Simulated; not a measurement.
# HgTb, r2SCAN: a self-consistent calculation at fixed positions

Program: an electronic-structure code (development build), plane waves with its own PAW datasets. The cell is a known structure type with other elements put in, at an estimated volume. It was generated, and needn't be a real material.

## Input

Lengths are in Å, energies in eV and positions fractional. Keys for the starting density, mixing and convergence are left out.

```yaml
crystal:
  lattice:
    - [3.724183, 0.0, 0.0]
    - [0.0, 3.724183, 0.0]
    - [0.0, 0.0, 3.724183]
  atoms:
    - { symbol: Hg, position: [0.0, 0.0, 0.0] }
    - { symbol: Tb, position: [0.5, 0.5, 0.5] }
kpoints:
  mp_grid: { grid: [5, 5, 5], shift: [0.0, 0.0, 0.0] }
magnetization:
  spin_polarized: false
scf:
  occupations: { method: fermi_dirac }
  lower_state_search: standard
hamiltonian:
  pseudopotentials: { kind: paw }
  xc: r2scan
basis:
  ecutwfc: 500
```

## Result

- Free energy: -23780.4432 eV per cell, -11890.2216 eV per atom (its zero depends on the PAW datasets)
- Energy extrapolated to zero smearing: -23780.3558 eV per cell
- Valence electrons: 39
- k-points at the start of the run: 63 (the crystal's symmetry wasn't imposed)
- Spin: not polarised

Electrons near each atom are the smooth valence density's integral over a sphere (radii in Å: Hg 1.40, Tb 1.40). The spheres may overlap, only waves up to 11 Å⁻¹ are summed, and the values aren't ionic charges.

| Atom | Electrons |
|---|---|
| Hg 1 | 18.72 |
| Tb 2 | 16.79 |

Long-wave Fourier components of the smooth valence density, as its integral over the cell times exp(-iG·r), in electrons:

| h k l | d, Å | Re | Im |
|---|---|---|---|
| 0 0 1 | 3.724 | 1.26 | 0.00 |
| 0 1 0 | 3.724 | 1.26 | 0.00 |
| 1 0 0 | 3.724 | 1.26 | 0.00 |
| 0 1 1 | 2.633 | 21.5 | 0.00 |
| 0 1 -1 | 2.633 | 21.5 | 0.00 |
| 1 0 1 | 2.633 | 21.5 | 0.00 |
| 1 0 -1 | 2.633 | 21.5 | 0.00 |
| 1 1 0 | 2.633 | 21.5 | 0.00 |
| 1 -1 0 | 2.633 | 21.5 | 0.00 |
| 1 1 1 | 2.150 | -0.02 | 0.00 |
| 1 1 -1 | 2.150 | -0.02 | 0.00 |
| 1 -1 1 | 2.150 | -0.02 | 0.00 |
| 1 -1 -1 | 2.150 | -0.02 | 0.00 |
| 0 0 2 | 1.862 | 13.8 | 0.00 |

This state isn't known to be the ground state.
